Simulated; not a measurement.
# Na3O8Co2Ge2, PBEsol: a self-consistent calculation at fixed positions

Program: an electronic-structure code (development build), plane waves with its own PAW datasets. The cell is a crystal's, with a point defect. It was generated, and needn't be a real material.

## Input

Lengths are in Å, energies in eV and positions fractional. Keys for the starting density, mixing and convergence are left out.

```yaml
crystal:
  lattice:
    - [5.338455, -0.020847, 0.000344]
    - [-0.029109, 7.261157, 0.025984]
    - [0.000362, 0.020293, 5.746094]
  atoms:
    - { symbol: Na, position: [0.495781, 0.241726, 0.330356] }
    - { symbol: Na, position: [0.975396, 0.758441, 0.670239] }
    - { symbol: O, position: [0.935955, 0.221234, 0.376604] }
    - { symbol: O, position: [0.413179, 0.742369, 0.6194] }
    - { symbol: O, position: [0.445353, 0.549584, 0.167792] }
    - { symbol: O, position: [0.921555, 0.05534, 0.842087] }
    - { symbol: O, position: [0.364467, 0.948196, 0.211143] }
    - { symbol: O, position: [0.855003, 0.467128, 0.805089] }
    - { symbol: Na, position: [0.989612, 0.476557, 0.185173] }
    - { symbol: Co, position: [0.988608, 0.002372, 0.173715] }
    - { symbol: Co, position: [0.520986, 0.500648, 0.79138] }
    - { symbol: O, position: [0.848104, 0.775188, 0.280518] }
    - { symbol: O, position: [0.343964, 0.289095, 0.718396] }
    - { symbol: Ge, position: [0.024201, 0.240093, 0.681435] }
    - { symbol: Ge, position: [0.507165, 0.746653, 0.327084] }
kpoints:
  mp_grid: { grid: [4, 3, 3], shift: [0.0, 0.5, 0.0] }
magnetization:
  spin_polarized: false
scf:
  occupations: { method: fermi_dirac }
  lower_state_search: "off"
hamiltonian:
  pseudopotentials: { kind: paw }
  xc: pbesol
basis:
  ecutwfc: 420
```

## Result

- Free energy: -27604.2762 eV per cell, -1840.2851 eV per atom (its zero depends on the PAW datasets)
- Energy extrapolated to zero smearing: -27603.9064 eV per cell
- Valence electrons: 137
- k-points at the start of the run: 19
- Spin: not polarised

Electrons near each atom are the smooth valence density's integral over a sphere (radii in Å: Na 1.40, O 0.95, Co 1.39, Ge 1.40). The spheres may overlap, only waves up to 11 Å⁻¹ are summed, and the values aren't ionic charges.

| Atom | Electrons |
|---|---|
| Na 1 | 8.33 |
| Na 2 | 8.35 |
| O 3 | 5.66 |
| O 4 | 5.63 |
| O 5 | 5.67 |
| O 6 | 5.70 |
| O 7 | 5.62 |
| O 8 | 5.63 |
| Na 9 | 8.43 |
| Co 10 | 16.68 |
| Co 11 | 16.94 |
| O 12 | 5.65 |
| O 13 | 5.70 |
| Ge 14 | 14.49 |
| Ge 15 | 14.81 |

Long-wave Fourier components of the smooth valence density, as its integral over the cell times exp(-iG·r), in electrons:

| h k l | d, Å | Re | Im |
|---|---|---|---|
| 0 1 0 | 7.261 | -6.74 | -0.65 |
| 0 0 1 | 5.746 | -5.45 | -6.32 |
| 1 0 0 | 5.338 | 7.47 | 3.46 |
| 0 1 1 | 4.521 | 13.1 | -24.5 |
| 0 1 -1 | 4.490 | -15.6 | 21.8 |
| 1 -1 0 | 4.317 | 30.5 | 13.9 |
| 1 1 0 | 4.285 | 23.2 | -19.9 |
| 1 0 1 | 3.911 | 7.17 | 4.37 |
| 1 0 -1 | 3.911 | 5.79 | 0.81 |
| 0 2 0 | 3.630 | -3.27 | 0.43 |
| 1 -1 -1 | 3.458 | 3.86 | -15.3 |
| 1 -1 1 | 3.445 | 9.94 | 3.62 |
| 1 1 1 | 3.442 | 9.30 | 10.1 |
| 1 1 -1 | 3.428 | 8.80 | -2.41 |

This state isn't known to be the ground state.
